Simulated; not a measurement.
# Hf2Pd, a composed functional: a self-consistent calculation at fixed positions

Program: an electronic-structure code (development build), plane waves with its own PAW datasets. The cell is a known structure type with other elements put in, then strained and with its atoms displaced. It was generated, and needn't be a real material.

## Input

Lengths are in Å, energies in eV and positions fractional. Keys for the starting density, mixing and convergence are left out.

```yaml
crystal:
  lattice:
    - [-0.037306, 3.13194, -0.029883]
    - [3.082002, -0.037306, -0.024827]
    - [1.566938, 1.600989, -5.65015]
  atoms:
    - { symbol: Hf, position: [0.348578, 0.339052, 0.307311] }
    - { symbol: Hf, position: [0.649962, 0.673766, 0.692872] }
    - { symbol: Pd, position: [0.020049, 0.017169, 0.987118] }
kpoints:
  mp_grid: { grid: [6, 6, 3], shift: [0.0, 0.0, 0.0] }
magnetization:
  spin_polarized: false
scf:
  occupations: { method: fermi_dirac }
  lower_state_search: "off"
hamiltonian:
  pseudopotentials: { kind: paw }
  xc: { exchange: r2scan, correlation: pbe }
basis:
  ecutwfc: 500
```

## Result

- Free energy: -38448.2629 eV per cell, -12816.0876 eV per atom (its zero depends on the PAW datasets)
- Energy extrapolated to zero smearing: -38448.2314 eV per cell
- Valence electrons: 70
- k-points at the start of the run: 56
- Spin: not polarised

Electrons near each atom are the smooth valence density's integral over a sphere (radii in Å: Hf 1.40, Pd 1.40). The spheres may overlap, only waves up to 11 Å⁻¹ are summed, and the values aren't ionic charges.

| Atom | Electrons |
|---|---|
| Hf 1 | 24.06 |
| Hf 2 | 24.13 |
| Pd 3 | 17.64 |

Long-wave Fourier components of the smooth valence density, as its integral over the cell times exp(-iG·r), in electrons:

| h k l | d, Å | Re | Im |
|---|---|---|---|
| 0 0 1 | 5.622 | -0.42 | 1.29 |
| 1 0 1 | 3.031 | -7.61 | -0.62 |
| 1 0 0 | 3.001 | -8.70 | -1.56 |
| 0 1 1 | 2.984 | -10.4 | 0.58 |
| 0 1 0 | 2.959 | -5.57 | -0.55 |
| 0 0 2 | 2.811 | -14.0 | 1.83 |
| 1 0 2 | 2.426 | 38.3 | 0.44 |
| 0 1 2 | 2.399 | 37.0 | -0.64 |
| 1 0 -1 | 2.380 | 37.1 | -1.77 |
| 0 1 -1 | 2.361 | 37.4 | -2.86 |
| 1 -1 0 | 2.223 | 35.5 | 1.06 |
| 1 1 1 | 2.170 | 34.6 | -2.22 |
| 1 -1 1 | 2.069 | -3.47 | -0.01 |
| 1 -1 -1 | 2.066 | 1.43 | -1.05 |

This state isn't known to be the ground state.
